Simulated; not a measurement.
# O3CAu2Al2, PBE: a self-consistent calculation at fixed positions

Program: an electronic-structure code (development build), plane waves with its own PAW datasets. The cell is a crystal's, with a point defect. It was generated, and needn't be a real material.

## Input

Lengths are in Å, energies in eV and positions fractional. Keys for the starting density, mixing and convergence are left out.

```yaml
crystal:
  lattice:
    - [2.948618, -0.012899, -0.007928]
    - [-1.485479, 2.507257, 0.060081]
    - [-0.033952, 0.277487, 13.144023]
  atoms:
    - { symbol: O, position: [0.308998, 0.739009, 0.069832] }
    - { symbol: O, position: [0.642634, 0.320053, 0.581426] }
    - { symbol: O, position: [0.331248, 0.689326, 0.422294] }
    - { symbol: C, position: [0.662269, 0.322172, 0.932261] }
    - { symbol: Au, position: [0.423411, 0.706809, 0.241655] }
    - { symbol: Au, position: [0.695792, 0.354811, 0.765881] }
    - { symbol: Al, position: [0.914848, 0.943861, 0.990277] }
    - { symbol: Al, position: [0.971239, 0.9928, 0.488319] }
kpoints:
  mp_grid: { grid: [7, 7, 2], shift: [0.5, 0.0, 0.5] }
magnetization:
  spin_polarized: false
scf:
  occupations: { method: fermi_dirac }
  lower_state_search: "off"
hamiltonian:
  pseudopotentials: { kind: paw }
  xc: pbe
basis:
  ecutwfc: 420
```

## Result

- Free energy: -29324.8802 eV per cell, -3665.6100 eV per atom (its zero depends on the PAW datasets)
- Energy extrapolated to zero smearing: -29324.8407 eV per cell
- Valence electrons: 66
- k-points at the start of the run: 49
- Spin: not polarised

Electrons near each atom are the smooth valence density's integral over a sphere (radii in Å: O 0.95, C 1.06, Au 1.40, Al 1.40). The spheres may overlap, only waves up to 11 Å⁻¹ are summed, and the values aren't ionic charges.

| Atom | Electrons |
|---|---|
| O 1 | 5.70 |
| O 2 | 5.62 |
| O 3 | 5.78 |
| C 4 | 3.96 |
| Au 5 | 17.68 |
| Au 6 | 17.71 |
| Al 7 | 4.20 |
| Al 8 | 3.29 |

Long-wave Fourier components of the smooth valence density, as its integral over the cell times exp(-iG·r), in electrons:

| h k l | d, Å | Re | Im |
|---|---|---|---|
| 0 0 1 | 13.134 | 1.32 | -0.87 |
| 0 0 2 | 6.567 | -17.2 | 0.31 |
| 0 0 3 | 4.378 | -5.16 | -1.35 |
| 0 0 4 | 3.284 | 20.0 | -3.74 |
| 0 0 5 | 2.627 | 10.9 | -2.82 |
| 1 -1 0 | 2.549 | -15.9 | 1.07 |
| 1 0 0 | 2.530 | -18.5 | 2.47 |
| 1 -1 -1 | 2.515 | -23.1 | 1.86 |
| 0 1 0 | 2.499 | -12.4 | 4.08 |
| 1 0 1 | 2.493 | -17.9 | 4.64 |
| 1 -1 1 | 2.490 | 20.8 | -1.66 |
| 1 0 -1 | 2.476 | 19.5 | -5.82 |
| 0 1 1 | 2.475 | 23.3 | -2.00 |
| 0 1 -1 | 2.436 | -20.9 | 5.06 |

This state isn't known to be the ground state.
